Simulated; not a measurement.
# O, a composed functional: a self-consistent calculation at fixed positions

Program: an electronic-structure code (development build), plane waves with its own PAW datasets. The system is an isolated atom, molecule or cluster in a periodic box.

## Input

Lengths are in Å, energies in eV and positions fractional. Keys for the starting density, mixing and convergence are left out.

```yaml
crystal:
  lattice:
    - [8.79309, 0.0, 0.0]
    - [0.0, 11.897595, 0.0]
    - [0.0, 0.0, 11.090679]
  atoms:
    - { symbol: O, position: [0.611258, 0.49022, 0.987473] }
kpoints:
  mp_grid: { grid: [1, 1, 1], shift: [0.0, 0.0, 0.0] }
magnetization:
  spin_polarized: false
scf:
  occupations: { method: fermi_dirac }
  lower_state_search: "off"
hamiltonian:
  pseudopotentials: { kind: paw }
  xc: { exchange: r2scan, correlation: pbe }
basis:
  ecutwfc: 500
```

## Result

- Free energy: -560.3971 eV per cell, -560.3971 eV per atom (its zero depends on the PAW datasets)
- Energy extrapolated to zero smearing: -560.2062 eV per cell
- Valence electrons: 6
- k-points at the start of the run: 1
- Spin: not polarised

Electrons near each atom are the smooth valence density's integral over a sphere (radii in Å: O 0.95). The spheres may overlap, only waves up to 11 Å⁻¹ are summed, and the values aren't ionic charges.

| Atom | Electrons |
|---|---|
| O 1 | 5.03 |

Long-wave Fourier components of the smooth valence density, as its integral over the cell times exp(-iG·r), in electrons:

| h k l | d, Å | Re | Im |
|---|---|---|---|
| 0 1 0 | 11.898 | -5.84 | -0.36 |
| 0 0 1 | 11.091 | 5.81 | 0.46 |
| 1 0 0 | 8.793 | -4.39 | 3.69 |
| 0 1 1 | 8.113 | -5.64 | -0.80 |
| 0 1 -1 | 8.113 | -5.69 | 0.10 |
| 1 1 0 | 7.071 | 4.50 | -3.33 |
| 1 -1 0 | 7.071 | 4.06 | -3.86 |
| 1 0 1 | 6.890 | -4.54 | 3.24 |
| 1 0 -1 | 6.890 | -3.97 | 3.91 |
| 1 1 1 | 5.963 | 4.62 | -2.89 |
| 1 1 -1 | 5.963 | 4.11 | -3.58 |
| 1 -1 1 | 5.963 | 4.23 | -3.43 |
| 1 -1 -1 | 5.963 | 3.64 | -4.05 |
| 0 2 0 | 5.949 | 5.40 | 0.67 |

This state isn't known to be the ground state.
